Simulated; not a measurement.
# Ag2TlGa3Mg3, r2SCAN: a self-consistent calculation at fixed positions

Program: an electronic-structure code (development build), plane waves with its own PAW datasets. The cell is a crystal's, with a point defect. It was generated, and needn't be a real material.

## Input

Lengths are in Å, energies in eV and positions fractional. Keys for the starting density, mixing and convergence are left out.

```yaml
crystal:
  lattice:
    - [7.447522, 0.009861, 0.037617]
    - [-3.715221, 6.551654, -0.075306]
    - [0.017224, -0.029871, 3.463663]
  atoms:
    - { symbol: Ag, position: [0.984965, 0.002157, 0.965811] }
    - { symbol: Ag, position: [0.284711, 0.655618, 0.549336] }
    - { symbol: Tl, position: [0.631865, 0.310103, 0.403448] }
    - { symbol: Ga, position: [0.260246, 0.013179, 0.517251] }
    - { symbol: Ga, position: [0.687476, 0.677671, 0.43061] }
    - { symbol: Ga, position: [0.015139, 0.277669, 0.481984] }
    - { symbol: Mg, position: [0.610213, 0.96681, 0.956581] }
    - { symbol: Mg, position: [0.38223, 0.410635, 0.071345] }
    - { symbol: Mg, position: [0.023215, 0.61927, 0.979663] }
kpoints:
  mp_grid: { grid: [3, 3, 5], shift: [0.5, 0.0, 0.5] }
magnetization:
  spin_polarized: false
scf:
  occupations: { method: fermi_dirac }
  lower_state_search: "off"
hamiltonian:
  pseudopotentials: { kind: paw }
  xc: r2scan
basis:
  ecutwfc: 500
```

## Result

- Free energy: -43815.7507 eV per cell, -4868.4167 eV per atom (its zero depends on the PAW datasets)
- Energy extrapolated to zero smearing: -43815.7088 eV per cell
- Valence electrons: 120
- k-points at the start of the run: 23
- Spin: not polarised

Electrons near each atom are the smooth valence density's integral over a sphere (radii in Å: Ag 1.40, Tl 1.40, Ga 1.40, Mg 1.40). The spheres may overlap, only waves up to 11 Å⁻¹ are summed, and the values aren't ionic charges.

| Atom | Electrons |
|---|---|
| Ag 1 | 18.25 |
| Ag 2 | 18.30 |
| Tl 3 | 11.59 |
| Ga 4 | 12.06 |
| Ga 5 | 12.05 |
| Ga 6 | 12.05 |
| Mg 7 | 8.87 |
| Mg 8 | 9.09 |
| Mg 9 | 9.04 |

Long-wave Fourier components of the smooth valence density, as its integral over the cell times exp(-iG·r), in electrons:

| h k l | d, Å | Re | Im |
|---|---|---|---|
| 0 1 0 | 6.556 | 2.63 | 4.94 |
| 1 0 0 | 6.483 | 7.73 | -10.7 |
| 1 -1 0 | 6.468 | 7.37 | 7.15 |
| 1 1 0 | 3.774 | 15.5 | -0.78 |
| 1 -2 0 | 3.765 | 14.5 | -0.56 |
| 2 -1 0 | 3.724 | 9.53 | 15.7 |
| 0 0 1 | 3.463 | -13.1 | -1.84 |
| 0 2 0 | 3.278 | 7.81 | -11.2 |
| 2 0 0 | 3.242 | 2.53 | -8.70 |
| 2 -2 0 | 3.234 | 6.02 | -5.26 |
| 0 1 -1 | 3.084 | 21.0 | -8.61 |
| 1 -1 1 | 3.075 | 6.48 | -6.20 |
| 1 0 1 | 3.055 | 18.5 | 16.8 |
| 1 0 -1 | 3.054 | 2.80 | 3.35 |

This state isn't known to be the ground state.
